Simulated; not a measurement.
# Sn4Zr2, r2SCAN: a self-consistent calculation at fixed positions

Program: an electronic-structure code (development build), plane waves with its own PAW datasets. The cell is a known structure type with other elements put in, then strained and with its atoms displaced. It was generated, and needn't be a real material.

## Input

Lengths are in Å, energies in eV and positions fractional. Keys for the starting density, mixing and convergence are left out.

```yaml
crystal:
  lattice:
    - [4.277152, 0.018418, -0.033282]
    - [2.102183, -8.434201, 0.008564]
    - [0.03303, 0.012659, -4.198092]
  atoms:
    - { symbol: Sn, position: [0.797303, 0.483304, 0.79279] }
    - { symbol: Sn, position: [0.199973, 0.504981, 0.273108] }
    - { symbol: Zr, position: [0.083191, 0.768439, 0.698583] }
    - { symbol: Zr, position: [0.881561, 0.194822, 0.231743] }
    - { symbol: Sn, position: [0.386545, 0.154388, 0.733345] }
    - { symbol: Sn, position: [0.545091, 0.893398, 0.271633] }
kpoints:
  mp_grid: { grid: [4, 2, 4], shift: [0.5, 0.0, 0.5] }
magnetization:
  spin_polarized: false
scf:
  occupations: { method: fermi_dirac }
  lower_state_search: "off"
hamiltonian:
  pseudopotentials: { kind: paw }
  xc: r2scan
basis:
  ecutwfc: 500
```

## Result

- Free energy: -32545.8750 eV per cell, -5424.3125 eV per atom (its zero depends on the PAW datasets)
- Energy extrapolated to zero smearing: -32545.8417 eV per cell
- Valence electrons: 80
- k-points at the start of the run: 16
- Spin: not polarised

Electrons near each atom are the smooth valence density's integral over a sphere (radii in Å: Sn 1.40, Zr 1.40). The spheres may overlap, only waves up to 11 Å⁻¹ are summed, and the values aren't ionic charges.

| Atom | Electrons |
|---|---|
| Sn 1 | 12.37 |
| Sn 2 | 12.38 |
| Zr 3 | 9.87 |
| Zr 4 | 9.89 |
| Sn 5 | 12.34 |
| Sn 6 | 12.32 |

Long-wave Fourier components of the smooth valence density, as its integral over the cell times exp(-iG·r), in electrons:

| h k l | d, Å | Re | Im |
|---|---|---|---|
| 0 1 0 | 8.443 | -3.40 | -2.99 |
| 0 2 0 | 4.221 | 4.98 | -1.41 |
| 0 0 1 | 4.198 | -2.90 | -0.63 |
| 1 0 0 | 4.154 | 1.30 | -2.31 |
| 1 1 0 | 4.137 | -12.4 | 1.21 |
| 0 1 -1 | 3.768 | -4.16 | 0.02 |
| 0 1 1 | 3.750 | -1.30 | -6.94 |
| 1 -1 0 | 3.419 | -16.1 | -1.37 |
| 1 2 0 | 3.391 | -10.2 | -1.25 |
| 0 2 -1 | 2.985 | -6.14 | 5.45 |
| 1 0 1 | 2.978 | -0.21 | 6.76 |
| 0 2 1 | 2.968 | 10.7 | -6.56 |
| 1 1 1 | 2.967 | 4.48 | -6.31 |
| 1 0 -1 | 2.929 | 1.91 | 2.83 |

This state isn't known to be the ground state.
